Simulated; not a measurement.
# Be4As4, PBE0: a self-consistent calculation at fixed positions

Program: an electronic-structure code (development build), plane waves with its own PAW datasets. The cell is a known structure type with other elements put in, at an estimated volume. It was generated, and needn't be a real material.

## Input

Lengths are in Å, energies in eV and positions fractional. Keys for the starting density, mixing and convergence are left out.

```yaml
crystal:
  lattice:
    - [5.983139, 0.0, 0.0]
    - [0.0, 5.520604, 0.0]
    - [0.0, 0.0, 3.352173]
  atoms:
    - { symbol: Be, position: [0.19, 0.01, 0.25] }
    - { symbol: Be, position: [0.81, 0.99, 0.75] }
    - { symbol: Be, position: [0.69, 0.49, 0.75] }
    - { symbol: Be, position: [0.31, 0.51, 0.25] }
    - { symbol: As, position: [0.58, 0.2, 0.25] }
    - { symbol: As, position: [0.42, 0.8, 0.75] }
    - { symbol: As, position: [0.08, 0.3, 0.75] }
    - { symbol: As, position: [0.92, 0.7, 0.25] }
kpoints:
  mp_grid: { grid: [2, 2, 4], shift: [0, 0, 0] }
magnetization:
  spin_polarized: false
scf:
  occupations: { method: fermi_dirac }
hamiltonian:
  pseudopotentials: { kind: paw }
  xc: pbe0
basis:
  ecutwfc: 420
```

## Result

The hybrid ran on the mesh above. Its free energy and density were then corrected to a 3×3×5 mesh, by adding the change that a PBE run showed between the two meshes.

- Free energy: -19798.0558 eV per cell, -2474.7570 eV per atom (its zero depends on the PAW datasets)
- Valence electrons: 68
- k-points at the start of the run: 12
- Spin: not polarised

Electrons near each atom are the smooth valence density's integral over a sphere (radii in Å: Be 1.31, As 1.40). The spheres may overlap, only waves up to 11 Å⁻¹ are summed, and the values aren't ionic charges.

| Atom | Electrons |
|---|---|
| Be 1 | 1.92 |
| Be 2 | 1.92 |
| Be 3 | 1.92 |
| Be 4 | 1.92 |
| As 5 | 14.15 |
| As 6 | 14.15 |
| As 7 | 14.15 |
| As 8 | 14.15 |

Long-wave Fourier components of the smooth valence density, as its integral over the cell times exp(-iG·r), in electrons:

| h k l | d, Å | Re | Im |
|---|---|---|---|
| 1 1 0 | 4.057 | -11.3 | 0.00 |
| 1 -1 0 | 4.057 | -11.3 | 0.00 |
| 2 0 0 | 2.992 | 20.0 | 0.00 |
| 1 0 1 | 2.925 | 17.2 | 0.00 |
| 1 0 -1 | 2.925 | -17.2 | 0.00 |
| 0 2 0 | 2.760 | -29.2 | 0.00 |
| 2 1 0 | 2.630 | -29.4 | 0.00 |
| 2 -1 0 | 2.630 | 29.4 | 0.00 |
| 1 1 1 | 2.584 | 30.0 | 0.00 |
| 1 1 -1 | 2.584 | -30.0 | 0.00 |
| 1 -1 1 | 2.584 | -30.0 | 0.00 |
| 1 -1 -1 | 2.584 | 30.0 | 0.00 |
| 1 2 0 | 2.506 | 9.89 | 0.00 |
| 1 -2 0 | 2.506 | -9.89 | 0.00 |

This state isn't known to be the ground state.
